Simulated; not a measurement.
# Y2Se2Te3, r2SCAN: a self-consistent calculation at fixed positions

Program: an electronic-structure code (development build), plane waves with its own PAW datasets. The cell is a crystal's, with a point defect. It was generated, and needn't be a real material.

## Input

Lengths are in Å, energies in eV and positions fractional. Keys for the starting density, mixing and convergence are left out.

```yaml
crystal:
  lattice:
    - [4.30826, 0.039663, 0.043012]
    - [2.037671, -12.710934, -0.104517]
    - [-0.043033, -0.042941, -4.367455]
  atoms:
    - { symbol: "Y", position: [0.10455, 0.650583, 0.72019] }
    - { symbol: "Y", position: [0.902255, 0.335558, 0.276145] }
    - { symbol: Se, position: [0.303797, 0.431561, 0.799781] }
    - { symbol: Se, position: [0.714783, 0.584491, 0.320773] }
    - { symbol: Te, position: [0.033866, 0.846515, 0.280536] }
    - { symbol: Te, position: [0.599975, 0.862877, 0.759293] }
    - { symbol: Te, position: [0.43421, 0.134171, 0.226428] }
kpoints:
  mp_grid: { grid: [4, 2, 4], shift: [0.0, 0.0, 0.5] }
magnetization:
  spin_polarized: false
scf:
  occupations: { method: fermi_dirac, width: 0.0108 }
  lower_state_search: "off"
hamiltonian:
  pseudopotentials: { kind: paw }
  xc: r2scan
basis:
  ecutwfc: 500
```

## Result

- Free energy: -39667.3230 eV per cell, -5666.7604 eV per atom (its zero depends on the PAW datasets)
- Energy extrapolated to zero smearing: -39667.3208 eV per cell
- Valence electrons: 102
- k-points at the start of the run: 16
- Spin: not polarised

Electrons near each atom are the smooth valence density's integral over a sphere (radii in Å: Y 1.40, Se 1.40, Te 1.40). The spheres may overlap, only waves up to 11 Å⁻¹ are summed, and the values aren't ionic charges.

| Atom | Electrons |
|---|---|
| Y 1 | 8.77 |
| Y 2 | 8.54 |
| Se 3 | 15.02 |
| Se 4 | 15.09 |
| Te 5 | 14.09 |
| Te 6 | 14.05 |
| Te 7 | 13.95 |

Long-wave Fourier components of the smooth valence density, as its integral over the cell times exp(-iG·r), in electrons:

| h k l | d, Å | Re | Im |
|---|---|---|---|
| 0 1 0 | 12.727 | -9.93 | 13.7 |
| 0 2 0 | 6.364 | 1.16 | 10.4 |
| 0 0 1 | 4.366 | -3.99 | -11.2 |
| 1 0 0 | 4.259 | -4.76 | -0.24 |
| 0 3 0 | 4.242 | -20.9 | 4.51 |
| 1 1 0 | 4.234 | -18.3 | 11.1 |
| 0 1 1 | 4.155 | -5.64 | -15.6 |
| 0 1 -1 | 4.106 | 11.3 | 1.03 |
| 1 -1 0 | 3.869 | 5.16 | -9.41 |
| 1 2 0 | 3.813 | -5.46 | 8.61 |
| 0 2 1 | 3.633 | -17.5 | 11.4 |
| 0 2 -1 | 3.568 | 19.7 | -1.70 |
| 1 -2 0 | 3.318 | -12.7 | -11.1 |
| 1 3 0 | 3.259 | -10.6 | 9.07 |

This state isn't known to be the ground state.
